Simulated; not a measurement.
# Au3Pb4Tb4, a composed functional: a self-consistent calculation at fixed positions

Program: an electronic-structure code (development build), plane waves with its own PAW datasets. The cell is a crystal's, with a point defect. It was generated, and needn't be a real material.

## Input

Lengths are in Å, energies in eV and positions fractional. Keys for the starting density, mixing and convergence are left out.

```yaml
crystal:
  lattice:
    - [-3.474818, 3.392024, 6.874594]
    - [3.336259, -3.226994, 6.7228]
    - [3.3888, 3.29277, 0.006617]
  atoms:
    - { symbol: Au, position: [0.13364, 0.611409, 0.992611] }
    - { symbol: Au, position: [0.627006, 0.126267, 0.002557] }
    - { symbol: Au, position: [0.625581, 0.624676, 0.507875] }
    - { symbol: Pb, position: [0.992389, 0.002445, 0.980916] }
    - { symbol: Pb, position: [0.006268, 0.491152, 0.515567] }
    - { symbol: Pb, position: [0.516231, 0.001228, 0.515166] }
    - { symbol: Pb, position: [0.50558, 0.50284, 0.982565] }
    - { symbol: Tb, position: [0.257521, 0.246102, 0.993529] }
    - { symbol: Tb, position: [0.253589, 0.751326, 0.500842] }
    - { symbol: Tb, position: [0.754191, 0.248556, 0.487111] }
    - { symbol: Tb, position: [0.745067, 0.755193, 0.991293] }
kpoints:
  mp_grid: { grid: [3, 3, 4], shift: [0.5, 0.5, 0.5] }
magnetization:
  spin_polarized: false
scf:
  occupations: { method: fermi_dirac, width: 0.054 }
  lower_state_search: "off"
hamiltonian:
  pseudopotentials: { kind: paw }
  xc: { exchange: slater, correlation: lda }
basis:
  ecutwfc: 420
```

## Result

- Free energy: -123925.0114 eV per cell, -11265.9101 eV per atom (its zero depends on the PAW datasets)
- Energy extrapolated to zero smearing: -123924.1904 eV per cell
- Valence electrons: 189
- k-points at the start of the run: 18
- Spin: not polarised

Electrons near each atom are the smooth valence density's integral over a sphere (radii in Å: Au 1.40, Pb 1.40, Tb 1.40). The spheres may overlap, only waves up to 11 Å⁻¹ are summed, and the values aren't ionic charges.

| Atom | Electrons |
|---|---|
| Au 1 | 18.00 |
| Au 2 | 18.06 |
| Au 3 | 18.03 |
| Pb 4 | 12.13 |
| Pb 5 | 12.14 |
| Pb 6 | 12.20 |
| Pb 7 | 12.19 |
| Tb 8 | 16.86 |
| Tb 9 | 16.86 |
| Tb 10 | 16.91 |
| Tb 11 | 16.93 |

Long-wave Fourier components of the smooth valence density, as its integral over the cell times exp(-iG·r), in electrons:

| h k l | d, Å | Re | Im |
|---|---|---|---|
| 1 0 0 | 7.900 | -14.2 | 13.9 |
| 0 1 0 | 7.667 | -12.2 | 10.4 |
| 1 1 0 | 6.796 | -0.17 | 17.7 |
| 1 -1 0 | 4.745 | -15.3 | 5.31 |
| 0 0 1 | 4.723 | 15.4 | 6.02 |
| 2 1 0 | 4.140 | 11.4 | 10.2 |
| 1 0 -1 | 4.093 | 7.52 | -10.6 |
| 0 1 1 | 4.067 | 7.38 | -11.7 |
| 1 2 0 | 4.039 | 11.7 | 11.5 |
| 1 0 1 | 4.015 | 9.49 | -10.2 |
| 0 1 -1 | 3.977 | 12.1 | -9.40 |
| 2 0 0 | 3.950 | -19.5 | -43.3 |
| 1 1 1 | 3.885 | -17.4 | 40.2 |
| 1 1 -1 | 3.872 | -17.8 | 44.2 |

This state isn't known to be the ground state.
